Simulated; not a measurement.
# Hg2Ni2O10P2, a composed functional: a self-consistent calculation at fixed positions

Program: an electronic-structure code (development build), plane waves with its own PAW datasets. The cell is a known structure type with other elements put in, at an estimated volume. It was generated, and needn't be a real material.

## Input

Lengths are in Å, energies in eV and positions fractional. Keys for the starting density, mixing and convergence are left out.

```yaml
crystal:
  lattice:
    - [3.68779, 5.30282, 0.0]
    - [-3.498156, 5.30282, 0.0]
    - [-1.769466, -0.522182, 4.646846]
  atoms:
    - { symbol: Hg, position: [0.9552, 0.275, 0.8972] }
    - { symbol: Hg, position: [0.0448, 0.725, 0.1028] }
    - { symbol: Ni, position: [0.725, 0.1388, 0.323] }
    - { symbol: Ni, position: [0.275, 0.8612, 0.677] }
    - { symbol: O, position: [0.926, 0.003, 0.7331] }
    - { symbol: O, position: [0.074, 0.997, 0.2669] }
    - { symbol: P, position: [0.3761, 0.3219, 0.6492] }
    - { symbol: P, position: [0.6239, 0.6781, 0.3508] }
    - { symbol: O, position: [0.236, 0.555, 0.614] }
    - { symbol: O, position: [0.764, 0.445, 0.386] }
    - { symbol: O, position: [0.2954, 0.1625, 0.757] }
    - { symbol: O, position: [0.7046, 0.8375, 0.243] }
    - { symbol: O, position: [0.458, 0.25, 0.399] }
    - { symbol: O, position: [0.542, 0.75, 0.601] }
    - { symbol: O, position: [0.5919, 0.2893, 0.9002] }
    - { symbol: O, position: [0.4081, 0.7107, 0.0998] }
kpoints:
  mp_grid: { grid: [3, 3, 4], shift: [0.5, 0.5, 0.5] }
magnetization:
  spin_polarized: false
scf:
  occupations: { method: gaussian, width: 0.0343 }
  lower_state_search: "off"
hamiltonian:
  pseudopotentials: { kind: paw }
  xc:
    exchange: { pbe: { weight: 1.0, kappa: 0.863, mu: 0.1396 } }
    correlation: pbe
basis:
  ecutwfc: 420
```

## Result

- Free energy: -46056.4776 eV per cell, -2878.5298 eV per atom (its zero depends on the PAW datasets)
- Energy extrapolated to zero smearing: -46056.4743 eV per cell
- Valence electrons: 146
- k-points at the start of the run: 18
- Spin: not polarised

Electrons near each atom are the smooth valence density's integral over a sphere (radii in Å: Hg 1.40, Ni 1.38, O 0.95, P 1.39). The spheres may overlap, only waves up to 11 Å⁻¹ are summed, and the values aren't ionic charges.

| Atom | Electrons |
|---|---|
| Hg 1 | 18.66 |
| Hg 2 | 18.66 |
| Ni 3 | 18.10 |
| Ni 4 | 18.10 |
| O 5 | 5.60 |
| O 6 | 5.60 |
| P 7 | 11.56 |
| P 8 | 11.56 |
| O 9 | 6.05 |
| O 10 | 6.05 |
| O 11 | 6.00 |
| O 12 | 6.00 |
| O 13 | 5.91 |
| O 14 | 5.91 |
| O 15 | 5.91 |
| O 16 | 5.91 |

Long-wave Fourier components of the smooth valence density, as its integral over the cell times exp(-iG·r), in electrons:

| h k l | d, Å | Re | Im |
|---|---|---|---|
| 0 1 0 | 5.726 | 16.2 | 0.00 |
| 1 0 0 | 5.608 | 10.4 | 0.00 |
| 1 1 0 | 5.270 | 30.3 | 0.00 |
| 0 0 1 | 4.647 | -0.34 | 0.00 |
| 1 0 -1 | 4.434 | -4.74 | 0.00 |
| 0 1 1 | 4.128 | 0.96 | 0.00 |
| 1 1 -1 | 3.696 | -27.2 | 0.00 |
| 1 -1 0 | 3.360 | -21.8 | 0.00 |
| 1 -1 -1 | 3.342 | 1.11 | 0.00 |
| 1 1 1 | 3.307 | 25.8 | 0.00 |
| 0 1 -1 | 3.245 | -11.5 | 0.00 |
| 1 2 0 | 3.143 | 14.4 | 0.00 |
| 2 1 0 | 3.084 | 0.25 | 0.00 |
| 1 0 1 | 3.081 | 50.0 | 0.00 |

This state isn't known to be the ground state.
